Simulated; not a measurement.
# Se12Tl11KSi4, a composed functional: a self-consistent calculation at fixed positions

Program: an electronic-structure code (development build), plane waves with its own PAW datasets. The cell is a crystal's, with a point defect. It was generated, and needn't be a real material.

## Input

Lengths are in Å, energies in eV and positions fractional. Keys for the starting density, mixing and convergence are left out.

```yaml
crystal:
  lattice:
    - [11.516993, 0.012884, -0.119271]
    - [0.011728, 10.474761, -0.029496]
    - [-1.012568, -0.020888, 7.034212]
  atoms:
    - { symbol: Se, position: [0.338723, 0.24768, 0.453159] }
    - { symbol: Se, position: [0.844087, 0.246826, 0.459196] }
    - { symbol: Se, position: [0.15152, 0.752921, 0.550489] }
    - { symbol: Se, position: [0.646716, 0.754443, 0.542102] }
    - { symbol: Se, position: [0.12118, 0.080986, 0.155227] }
    - { symbol: Se, position: [0.624999, 0.077003, 0.16539] }
    - { symbol: Se, position: [0.374295, 0.587568, 0.842205] }
    - { symbol: Se, position: [0.877213, 0.585799, 0.824303] }
    - { symbol: Se, position: [0.37021, 0.916829, 0.833311] }
    - { symbol: Se, position: [0.88001, 0.918227, 0.836393] }
    - { symbol: Se, position: [0.124085, 0.417269, 0.170085] }
    - { symbol: Se, position: [0.622669, 0.416154, 0.155506] }
    - { symbol: Tl, position: [0.375175, 0.560611, 0.337599] }
    - { symbol: Tl, position: [0.866935, 0.565227, 0.333043] }
    - { symbol: Tl, position: [0.128784, 0.057365, 0.660511] }
    - { symbol: K, position: [0.634256, 0.052847, 0.680391] }
    - { symbol: Tl, position: [0.128742, 0.447143, 0.661837] }
    - { symbol: Tl, position: [0.634199, 0.446921, 0.662311] }
    - { symbol: Tl, position: [0.361729, 0.940791, 0.329397] }
    - { symbol: Tl, position: [0.863808, 0.931951, 0.329729] }
    - { symbol: Tl, position: [0.40028, 0.255381, 0.984622] }
    - { symbol: Tl, position: [0.90773, 0.248998, 0.99485] }
    - { symbol: Tl, position: [0.097191, 0.750383, 0.027364] }
    - { symbol: Tl, position: [0.587061, 0.762442, 0.019754] }
    - { symbol: Si, position: [0.198596, 0.252732, 0.249526] }
    - { symbol: Si, position: [0.694781, 0.251513, 0.246723] }
    - { symbol: Si, position: [0.309327, 0.749088, 0.767221] }
    - { symbol: Si, position: [0.802107, 0.7514, 0.743001] }
kpoints:
  mp_grid: { grid: [2, 2, 3], shift: [0.5, 0.5, 0.0] }
magnetization:
  spin_polarized: false
scf:
  occupations: { method: fermi_dirac }
  lower_state_search: "off"
hamiltonian:
  pseudopotentials: { kind: paw }
  xc: { exchange: { slater: 0.25, pbe: 0.75 }, correlation: pbe }
basis:
  ecutwfc: 420
```

## Result

- Free energy: -194086.1211 eV per cell, -6931.6472 eV per atom (its zero depends on the PAW datasets)
- Energy extrapolated to zero smearing: -194085.9108 eV per cell
- Valence electrons: 360
- k-points at the start of the run: 6
- Spin: not polarised

Electrons near each atom are the smooth valence density's integral over a sphere (radii in Å: Se 1.40, Tl 1.40, K 1.40, Si 1.40). The spheres may overlap, only waves up to 11 Å⁻¹ are summed, and the values aren't ionic charges.

| Atom | Electrons |
|---|---|
| Se 1 | 15.22 |
| Se 2 | 15.11 |
| Se 3 | 15.04 |
| Se 4 | 15.12 |
| Se 5 | 15.17 |
| Se 6 | 15.21 |
| Se 7 | 15.35 |
| Se 8 | 15.25 |
| Se 9 | 15.34 |
| Se 10 | 15.23 |
| Se 11 | 15.27 |
| Se 12 | 15.25 |
| Tl 13 | 11.13 |
| Tl 14 | 11.13 |
| Tl 15 | 11.13 |
| K 16 | 7.82 |
| Tl 17 | 11.13 |
| Tl 18 | 11.13 |
| Tl 19 | 11.14 |
| Tl 20 | 11.14 |
| Tl 21 | 11.16 |
| Tl 22 | 11.17 |
| Tl 23 | 11.15 |
| Tl 24 | 11.17 |
| Si 25 | 4.72 |
| Si 26 | 4.52 |
| Si 27 | 4.95 |
| Si 28 | 4.54 |

Long-wave Fourier components of the smooth valence density, as its integral over the cell times exp(-iG·r), in electrons:

| h k l | d, Å | Re | Im |
|---|---|---|---|
| 1 0 0 | 11.383 | 3.64 | -4.33 |
| 0 1 0 | 10.475 | -1.11 | 5.05 |
| 1 1 0 | 7.713 | 1.66 | -4.27 |
| 1 -1 0 | 7.702 | 3.86 | 0.26 |
| 0 0 1 | 7.023 | 5.72 | -4.10 |
| 1 0 -1 | 6.432 | -4.78 | -2.97 |
| 0 1 -1 | 5.848 | 49.1 | 1.03 |
| 0 1 1 | 5.818 | -42.2 | -4.28 |
| 2 0 0 | 5.691 | -18.5 | 2.50 |
| 1 0 1 | 5.607 | -0.55 | 2.41 |
| 1 1 -1 | 5.496 | -0.87 | 0.06 |
| 1 -1 -1 | 5.467 | -4.77 | 0.91 |
| 0 2 0 | 5.237 | 7.34 | 4.46 |
| 2 1 0 | 5.004 | -2.00 | 4.66 |

This state isn't known to be the ground state.
